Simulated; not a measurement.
# S16Zn4In8, RPBE: a self-consistent calculation at fixed positions

Program: an electronic-structure code (development build), plane waves with its own PAW datasets. The cell is disordered. It was generated, and needn't be a real material.

## Input

Lengths are in Å, energies in eV and positions fractional. Keys for the starting density, mixing and convergence are left out.

```yaml
crystal:
  lattice:
    - [8.867065, -0.35043, 2.102788]
    - [-1.265918, 8.275266, -0.305049]
    - [-0.552854, 0.913421, 9.587898]
  atoms:
    - { symbol: S, position: [0.000194, 0.897007, 0.122998] }
    - { symbol: S, position: [0.728222, 0.99493, 0.212639] }
    - { symbol: S, position: [0.461372, 0.690758, 0.767722] }
    - { symbol: S, position: [0.804222, 0.771027, 0.926041] }
    - { symbol: Zn, position: [0.946978, 0.420875, 0.638709] }
    - { symbol: Zn, position: [0.726916, 0.649426, 0.216761] }
    - { symbol: S, position: [0.233251, 0.647151, 0.610958] }
    - { symbol: S, position: [0.499066, 0.658012, 0.044951] }
    - { symbol: S, position: [0.685309, 0.498983, 0.811558] }
    - { symbol: S, position: [0.256937, 0.147851, 0.222073] }
    - { symbol: S, position: [0.564331, 0.340484, 0.608666] }
    - { symbol: S, position: [0.012393, 0.230196, 0.095759] }
    - { symbol: In, position: [0.471012, 0.081939, 0.417519] }
    - { symbol: In, position: [0.223576, 0.243994, 0.625629] }
    - { symbol: In, position: [0.368053, 0.291001, 0.916218] }
    - { symbol: In, position: [0.819673, 0.348564, 0.363105] }
    - { symbol: S, position: [0.617451, 0.990734, 0.956582] }
    - { symbol: S, position: [0.47489, 0.023616, 0.730494] }
    - { symbol: In, position: [0.73357, 0.709265, 0.533221] }
    - { symbol: In, position: [0.138747, 0.884628, 0.815475] }
    - { symbol: In, position: [0.649857, 0.306304, 0.092892] }
    - { symbol: In, position: [0.865878, 0.03609, 0.684241] }
    - { symbol: S, position: [0.158491, 0.408139, 0.344785] }
    - { symbol: S, position: [0.200811, 0.69074, 0.068765] }
    - { symbol: S, position: [0.960535, 0.050556, 0.366733] }
    - { symbol: S, position: [0.452679, 0.456702, 0.385398] }
    - { symbol: Zn, position: [0.975074, 0.514044, 0.929158] }
    - { symbol: Zn, position: [0.339204, 0.744401, 0.312856] }
kpoints:
  mp_grid: { grid: [2, 3, 2], shift: [0.0, 0.0, 0.5] }
magnetization:
  spin_polarized: false
scf:
  occupations: { method: fermi_dirac }
  lower_state_search: "off"
hamiltonian:
  pseudopotentials: { kind: paw }
  xc: rpbe
basis:
  ecutwfc: 420
```

## Result

- Free energy: -72625.0154 eV per cell, -2593.7505 eV per atom (its zero depends on the PAW datasets)
- Energy extrapolated to zero smearing: -72624.7200 eV per cell
- Valence electrons: 248
- k-points at the start of the run: 6
- Spin: not polarised

Electrons near each atom are the smooth valence density's integral over a sphere (radii in Å: S 1.32, Zn 1.40, In 1.40). The spheres may overlap, only waves up to 11 Å⁻¹ are summed, and the values aren't ionic charges.

| Atom | Electrons |
|---|---|
| S 1 | 4.93 |
| S 2 | 5.00 |
| S 3 | 4.93 |
| S 4 | 5.02 |
| Zn 5 | 10.84 |
| Zn 6 | 10.83 |
| S 7 | 4.99 |
| S 8 | 4.96 |
| S 9 | 5.05 |
| S 10 | 4.96 |
| S 11 | 5.06 |
| S 12 | 4.97 |
| In 13 | 11.24 |
| In 14 | 11.26 |
| In 15 | 11.22 |
| In 16 | 11.26 |
| S 17 | 4.96 |
| S 18 | 5.00 |
| In 19 | 11.23 |
| In 20 | 11.23 |
| In 21 | 11.25 |
| In 22 | 11.24 |
| S 23 | 4.95 |
| S 24 | 4.97 |
| S 25 | 4.99 |
| S 26 | 5.02 |
| Zn 27 | 10.78 |
| Zn 28 | 10.72 |

Long-wave Fourier components of the smooth valence density, as its integral over the cell times exp(-iG·r), in electrons:

| h k l | d, Å | Re | Im |
|---|---|---|---|
| 0 0 1 | 9.457 | -3.37 | 2.50 |
| 1 0 0 | 8.791 | -1.47 | 14.2 |
| 0 1 0 | 8.176 | -12.1 | -10.5 |
| 1 0 1 | 7.136 | 13.6 | 14.1 |
| 1 -1 0 | 6.725 | 1.84 | -10.2 |
| 0 1 1 | 6.524 | -1.04 | 13.6 |
| 1 0 -1 | 5.912 | -8.33 | -13.5 |
| 0 1 -1 | 5.894 | -4.40 | 7.05 |
| 1 -1 1 | 5.639 | 5.33 | -6.85 |
| 1 1 0 | 5.449 | -8.17 | -10.3 |
| 1 -1 -1 | 5.335 | -3.96 | -20.0 |
| 1 1 1 | 5.148 | 0.21 | 1.64 |
| 0 0 2 | 4.729 | -8.52 | 0.17 |
| 1 0 2 | 4.532 | 7.55 | -7.79 |

This state isn't known to be the ground state.
